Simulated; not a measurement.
# Ca4Be8Si8, r2SCAN: a self-consistent calculation at fixed positions

Program: an electronic-structure code (development build), plane waves with its own PAW datasets. The cell is disordered. It was generated, and needn't be a real material.

## Input

Lengths are in Å, energies in eV and positions fractional. Keys for the starting density, mixing and convergence are left out.

```yaml
crystal:
  lattice:
    - [8.10045, 0.530322, -0.632994]
    - [0.22217, 6.979425, -0.538842]
    - [-0.021069, 1.586233, 6.729099]
  atoms:
    - { symbol: Ca, position: [0.937979, 0.536734, 0.551638] }
    - { symbol: Ca, position: [0.310742, 0.687307, 0.665355] }
    - { symbol: Ca, position: [0.521842, 0.840069, 0.042444] }
    - { symbol: Ca, position: [0.982135, 0.04684, 0.566487] }
    - { symbol: Be, position: [0.24856, 0.986753, 0.31047] }
    - { symbol: Be, position: [0.878958, 0.629851, 0.04146] }
    - { symbol: Be, position: [0.604506, 0.728072, 0.458058] }
    - { symbol: Be, position: [0.742061, 0.824562, 0.731124] }
    - { symbol: Be, position: [0.654584, 0.526933, 0.771781] }
    - { symbol: Be, position: [0.138313, 0.759971, 0.9986] }
    - { symbol: Be, position: [0.973932, 0.846364, 0.23919] }
    - { symbol: Be, position: [0.473972, 0.334956, 0.902191] }
    - { symbol: Si, position: [0.821248, 0.044187, 0.94932] }
    - { symbol: Si, position: [0.470439, 0.192049, 0.234715] }
    - { symbol: Si, position: [0.268884, 0.157953, 0.777003] }
    - { symbol: Si, position: [0.170082, 0.29596, 0.070593] }
    - { symbol: Si, position: [0.527973, 0.393957, 0.499221] }
    - { symbol: Si, position: [0.875535, 0.286763, 0.176241] }
    - { symbol: Si, position: [0.496649, 0.031408, 0.585022] }
    - { symbol: Si, position: [0.226423, 0.531337, 0.302087] }
kpoints:
  mp_grid: { grid: [3, 3, 3], shift: [0.5, 0.5, 0.0] }
magnetization:
  spin_polarized: false
scf:
  occupations: { method: methfessel_paxton, width: 0.1157 }
  lower_state_search: "off"
hamiltonian:
  pseudopotentials: { kind: paw }
  xc: r2scan
basis:
  ecutwfc: 500
```

## Result

- Free energy: -13134.9770 eV per cell, -656.7489 eV per atom (its zero depends on the PAW datasets)
- Energy extrapolated to zero smearing: -13134.9785 eV per cell
- Valence electrons: 88
- k-points at the start of the run: 14
- Spin: not polarised

Electrons near each atom are the smooth valence density's integral over a sphere (radii in Å: Ca 1.40, Be 1.31, Si 1.40). The spheres may overlap, only waves up to 11 Å⁻¹ are summed, and the values aren't ionic charges.

| Atom | Electrons |
|---|---|
| Ca 1 | 8.44 |
| Ca 2 | 8.55 |
| Ca 3 | 8.45 |
| Ca 4 | 8.50 |
| Be 5 | 1.53 |
| Be 6 | 1.52 |
| Be 7 | 1.63 |
| Be 8 | 1.83 |
| Be 9 | 1.72 |
| Be 10 | 1.53 |
| Be 11 | 1.62 |
| Be 12 | 1.68 |
| Si 13 | 3.10 |
| Si 14 | 3.26 |
| Si 15 | 3.20 |
| Si 16 | 3.20 |
| Si 17 | 3.18 |
| Si 18 | 3.06 |
| Si 19 | 3.29 |
| Si 20 | 3.09 |

Long-wave Fourier components of the smooth valence density, as its integral over the cell times exp(-iG·r), in electrons:

| h k l | d, Å | Re | Im |
|---|---|---|---|
| 1 0 0 | 8.073 | 0.52 | -4.67 |
| 0 1 0 | 6.876 | 2.63 | 6.39 |
| 0 0 1 | 6.809 | -8.47 | 7.05 |
| 1 1 0 | 5.556 | -1.05 | -3.74 |
| 1 0 -1 | 5.426 | -12.8 | 0.79 |
| 0 1 1 | 5.283 | 0.76 | 0.29 |
| 1 0 1 | 5.009 | -8.75 | 2.27 |
| 1 -1 0 | 4.963 | -4.13 | 7.69 |
| 0 1 -1 | 4.489 | 11.4 | 0.44 |
| 1 1 1 | 4.471 | -6.19 | 3.93 |
| 1 -1 -1 | 4.371 | 1.17 | 5.52 |
| 1 1 -1 | 4.155 | -8.74 | -7.88 |
| 2 0 0 | 4.037 | 12.4 | 9.67 |
| 1 -1 1 | 3.727 | -1.25 | 6.90 |

This state isn't known to be the ground state.
